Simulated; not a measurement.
# O10Sr2CsTa3, r2SCAN: a self-consistent calculation at fixed positions

Program: an electronic-structure code (development build), plane waves with its own PAW datasets. The cell matches entry 1526809 of the Crystallography Open Database, at 1.000 times its volume per atom.

## Input

Lengths are in Å, energies in eV and positions fractional. Keys for the starting density, mixing and convergence are left out.

```yaml
crystal:
  lattice:
    - [3.899, 0.0, 0.0]
    - [0.0, 3.899, 0.0]
    - [0.0, 0.0, 15.5359]
  atoms:
    - { symbol: O, position: [0.0, 0.5, 0.257] }
    - { symbol: O, position: [0.5, 0.0, 0.257] }
    - { symbol: O, position: [0.0, 0.5, 0.743] }
    - { symbol: O, position: [0.5, 0.0, 0.743] }
    - { symbol: Sr, position: [0.5, 0.5, 0.1442] }
    - { symbol: Sr, position: [0.5, 0.5, 0.8558] }
    - { symbol: O, position: [0.0, 0.0, 0.396] }
    - { symbol: O, position: [0.0, 0.0, 0.604] }
    - { symbol: Cs, position: [0.5, 0.5, 0.5] }
    - { symbol: Ta, position: [0.0, 0.0, 0.2832] }
    - { symbol: Ta, position: [0.0, 0.0, 0.7168] }
    - { symbol: O, position: [0.0, 0.0, 0.128] }
    - { symbol: O, position: [0.0, 0.0, 0.872] }
    - { symbol: O, position: [0.0, 0.5, 0.0] }
    - { symbol: O, position: [0.5, 0.0, 0.0] }
    - { symbol: Ta, position: [0.0, 0.0, 0.0] }
kpoints:
  mp_grid: { grid: [5, 5, 2], shift: [0.5, 0.5, 0.5] }
magnetization:
  spin_polarized: false
scf:
  occupations: { method: fermi_dirac }
  lower_state_search: "off"
hamiltonian:
  pseudopotentials: { kind: paw }
  xc: r2scan
basis:
  ecutwfc: 500
```

## Result

- Free energy: -48339.9508 eV per cell, -3021.2469 eV per atom (its zero depends on the PAW datasets)
- Energy extrapolated to zero smearing: -48339.9508 eV per cell
- Valence electrons: 128
- k-points at the start of the run: 6
- Spin: not polarised

Electrons near each atom are the smooth valence density's integral over a sphere (radii in Å: O 0.95, Sr 1.40, Cs 1.40, Ta 1.40). The spheres may overlap, only waves up to 11 Å⁻¹ are summed, and the values aren't ionic charges.

| Atom | Electrons |
|---|---|
| O 1 | 5.84 |
| O 2 | 5.84 |
| O 3 | 5.84 |
| O 4 | 5.84 |
| Sr 5 | 8.04 |
| Sr 6 | 8.04 |
| O 7 | 5.79 |
| O 8 | 5.79 |
| Cs 9 | 6.69 |
| Ta 10 | 12.13 |
| Ta 11 | 12.13 |
| O 12 | 5.76 |
| O 13 | 5.76 |
| O 14 | 5.87 |
| O 15 | 5.87 |
| Ta 16 | 12.09 |

Long-wave Fourier components of the smooth valence density, as its integral over the cell times exp(-iG·r), in electrons:

| h k l | d, Å | Re | Im |
|---|---|---|---|
| 0 0 1 | 15.536 | 20.3 | 0.00 |
| 0 0 2 | 7.768 | -15.1 | 0.00 |
| 0 0 3 | 5.179 | 11.8 | 0.00 |
| 0 1 0 | 3.899 | 28.7 | 0.00 |
| 1 0 0 | 3.899 | 28.7 | 0.00 |
| 0 0 4 | 3.884 | 24.2 | 0.00 |
| 0 1 1 | 3.782 | 0.78 | 0.00 |
| 0 1 -1 | 3.782 | 0.78 | 0.00 |
| 1 0 1 | 3.782 | 0.78 | 0.00 |
| 1 0 -1 | 3.782 | 0.78 | 0.00 |
| 0 1 2 | 3.485 | -5.18 | 0.00 |
| 0 1 -2 | 3.485 | -5.18 | 0.00 |
| 1 0 2 | 3.485 | -5.18 | 0.00 |
| 1 0 -2 | 3.485 | -5.18 | 0.00 |

This state isn't known to be the ground state.
